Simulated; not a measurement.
# SnScPd2, a composed functional: a self-consistent calculation at fixed positions

Program: an electronic-structure code (development build), plane waves with its own PAW datasets. The cell is strained, with displaced atoms. It was generated, and needn't be a real material.

## Input

Lengths are in Å, energies in eV and positions fractional. Keys for the starting density, mixing and convergence are left out.

```yaml
crystal:
  lattice:
    - [-0.000943, 3.288108, 3.279608]
    - [3.284907, -0.004304, 3.282969]
    - [3.291532, 3.298094, -0.010929]
  atoms:
    - { symbol: Sn, position: [0.472191, 0.493906, 0.513093] }
    - { symbol: Sc, position: [0.955653, 0.03536, 0.969219] }
    - { symbol: Pd, position: [0.274261, 0.200986, 0.213443] }
    - { symbol: Pd, position: [0.760588, 0.762951, 0.730315] }
kpoints:
  mp_grid: { grid: [5, 5, 5], shift: [0.5, 0.5, 0.0] }
magnetization:
  spin_polarized: false
scf:
  occupations: { method: fermi_dirac }
  lower_state_search: "off"
hamiltonian:
  pseudopotentials: { kind: paw }
  xc: { exchange: r2scan, correlation: pbe }
basis:
  ecutwfc: 500
```

## Result

- Free energy: -22152.6234 eV per cell, -5538.1559 eV per atom (its zero depends on the PAW datasets)
- Energy extrapolated to zero smearing: -22152.5960 eV per cell
- Valence electrons: 61
- k-points at the start of the run: 63
- Spin: not polarised

Electrons near each atom are the smooth valence density's integral over a sphere (radii in Å: Sn 1.40, Sc 1.40, Pd 1.40). The spheres may overlap, only waves up to 11 Å⁻¹ are summed, and the values aren't ionic charges.

| Atom | Electrons |
|---|---|
| Sn 1 | 12.37 |
| Sc 2 | 9.57 |
| Pd 3 | 17.44 |
| Pd 4 | 17.42 |

Long-wave Fourier components of the smooth valence density, as the integral over the cell of the density times exp(-iG·r), in electrons:

| h k l | d, Å | Re | Im |
|---|---|---|---|
| 0 0 1 | 3.810 | -0.93 | 2.50 |
| 0 1 0 | 3.800 | 2.84 | -1.44 |
| 1 0 0 | 3.795 | -3.56 | 0.53 |
| 1 1 1 | 3.793 | -7.88 | -0.42 |
| 1 0 1 | 3.295 | -10.3 | 2.25 |
| 0 1 1 | 3.289 | -7.71 | -7.57 |
| 1 1 0 | 3.287 | -9.42 | 2.16 |
| 0 1 -1 | 2.332 | 28.8 | -2.37 |
| 1 1 2 | 2.330 | 27.2 | 8.55 |
| 1 0 -1 | 2.327 | 28.3 | -3.12 |
| 1 -1 0 | 2.326 | 27.7 | -0.73 |
| 1 2 1 | 2.322 | 27.0 | 6.03 |
| 2 1 1 | 2.322 | 28.0 | 5.57 |
| 1 0 2 | 1.990 | -2.92 | 2.25 |

This state isn't known to be the ground state.
